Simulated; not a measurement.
# PbSnCu2S4, r2SCAN: a self-consistent calculation at fixed positions

Program: an electronic-structure code (development build), plane waves with its own PAW datasets. The cell is a known structure type with other elements put in, at an estimated volume. It was generated, and needn't be a real material.

## Input

Lengths are in Å, energies in eV and positions fractional. Keys for the starting density, mixing and convergence are left out.

```yaml
crystal:
  lattice:
    - [0.0, 5.61839525, 0.0]
    - [5.61839525, 0.0, 0.0]
    - [2.80919762, 2.80919762, -5.4675594]
  atoms:
    - { symbol: Pb, position: [0.0, 0.0, 0.0] }
    - { symbol: Sn, position: [0.5, 0.5, 0.0] }
    - { symbol: Cu, position: [0.25, 0.75, 0.5] }
    - { symbol: Cu, position: [0.75, 0.25, 0.5] }
    - { symbol: S, position: [0.60342, 0.60342, 0.27356] }
    - { symbol: S, position: [0.39658, 0.87698, 0.72644] }
    - { symbol: S, position: [0.12302, 0.12302, 0.27356] }
    - { symbol: S, position: [0.87698, 0.39658, 0.72644] }
kpoints:
  mp_grid: { grid: [4, 4, 4], shift: [0.0, 0.0, 0.5] }
magnetization:
  spin_polarized: true
scf:
  occupations: { method: gaussian, width: 0.0566 }
hamiltonian:
  pseudopotentials: { kind: paw }
  xc: r2scan
basis:
  ecutwfc: 500
```

## Result

- Free energy: -34847.3023 eV per cell, -4355.9128 eV per atom (its zero depends on the PAW datasets)
- Energy extrapolated to zero smearing: -34847.3023 eV per cell
- Valence electrons: 90
- k-points at the start of the run: 11
- Spin: collinear, with every site's spin moment under 0.01 μB

Electrons near each atom are the smooth valence density's integral over a sphere (radii in Å: Pb 1.40, Sn 1.40, Cu 1.40, S 1.32). The spheres may overlap, only waves up to 11 Å⁻¹ are summed, and the values aren't ionic charges.

| Atom | Electrons |
|---|---|
| Pb 1 | 12.14 |
| Sn 2 | 12.31 |
| Cu 3 | 18.62 |
| Cu 4 | 18.62 |
| S 5 | 5.48 |
| S 6 | 5.48 |
| S 7 | 5.48 |
| S 8 | 5.48 |

Long-wave Fourier components of the smooth valence density, as its integral over the cell times exp(-iG·r), in electrons:

| h k l | d, Å | Re | Im |
|---|---|---|---|
| 0 0 1 | 5.468 | -14.9 | 0.00 |
| 0 1 0 | 4.997 | -0.97 | 0.00 |
| 0 1 1 | 4.997 | -0.97 | 0.00 |
| 1 0 0 | 4.997 | -0.97 | 0.00 |
| 1 0 1 | 4.997 | -0.97 | 0.00 |
| 1 1 1 | 3.973 | -13.0 | 0.00 |
| 1 -1 0 | 3.973 | -13.0 | 0.00 |
| 1 1 0 | 3.214 | 46.6 | -11.7 |
| 1 1 2 | 3.214 | 46.6 | 11.7 |
| 1 -1 1 | 3.214 | 46.6 | -11.7 |
| 1 -1 -1 | 3.214 | 46.6 | 11.7 |
| 0 1 2 | 3.058 | 0.10 | 0.00 |
| 0 1 -1 | 3.058 | 0.10 | 0.00 |
| 1 0 2 | 3.058 | 0.10 | 0.00 |

This state isn't known to be the ground state.
